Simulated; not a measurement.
# LaN2, a composed functional: a self-consistent calculation at fixed positions

Program: an electronic-structure code (development build), plane waves with its own PAW datasets. The cell is a known structure type with other elements put in, then strained and with its atoms displaced. It was generated, and needn't be a real material.

## Input

Lengths are in Å, energies in eV and positions fractional. Keys for the starting density, mixing and convergence are left out.

```yaml
crystal:
  lattice:
    - [0.020581, 2.887171, 2.816284]
    - [2.824533, 0.037199, 2.799667]
    - [2.813531, 2.859551, 0.048201]
  atoms:
    - { symbol: La, position: [0.949268, 0.007647, 0.007439] }
    - { symbol: "N", position: [0.305787, 0.24946, 0.198262] }
    - { symbol: "N", position: [0.782444, 0.762063, 0.704725] }
kpoints:
  mp_grid: { grid: [6, 6, 6], shift: [0.0, 0.5, 0.0] }
magnetization:
  spin_polarized: false
scf:
  occupations: { method: fermi_dirac, width: 0.0587 }
  lower_state_search: "off"
hamiltonian:
  pseudopotentials: { kind: paw }
  xc: { exchange: { slater: 0.13, rpbe: 0.87 }, correlation: pbe }
basis:
  ecutwfc: 420
```

## Result

- Free energy: -6991.6027 eV per cell, -2330.5342 eV per atom (its zero depends on the PAW datasets)
- Energy extrapolated to zero smearing: -6991.5793 eV per cell
- Valence electrons: 21
- k-points at the start of the run: 108
- Spin: not polarised

Electrons near each atom are the smooth valence density's integral over a sphere (radii in Å: La 1.40, N 1.02). The spheres may overlap, only waves up to 11 Å⁻¹ are summed, and the values aren't ionic charges.

| Atom | Electrons |
|---|---|
| La 1 | 8.64 |
| N 2 | 4.64 |
| N 3 | 4.60 |

Long-wave Fourier components of the smooth valence density, as its integral over the cell times exp(-iG·r), in electrons:

| h k l | d, Å | Re | Im |
|---|---|---|---|
| 1 1 1 | 3.292 | 4.75 | 1.06 |
| 1 0 0 | 3.259 | 3.93 | 1.60 |
| 0 1 0 | 3.235 | 4.92 | -0.23 |
| 0 0 1 | 3.217 | 4.73 | -0.16 |
| 1 0 1 | 2.854 | -2.85 | 0.84 |
| 0 1 1 | 2.809 | -2.52 | -2.04 |
| 1 1 0 | 2.783 | -2.57 | 2.92 |
| 2 1 1 | 2.016 | 5.15 | -0.42 |
| 1 1 2 | 2.005 | 5.23 | 1.43 |
| 1 -1 0 | 1.999 | 5.18 | -0.46 |
| 1 2 1 | 1.988 | 5.29 | 0.07 |
| 0 1 -1 | 1.970 | 4.97 | -1.30 |
| 1 0 -1 | 1.966 | 4.48 | -1.70 |
| 2 1 2 | 1.729 | 0.36 | 0.27 |

This state isn't known to be the ground state.
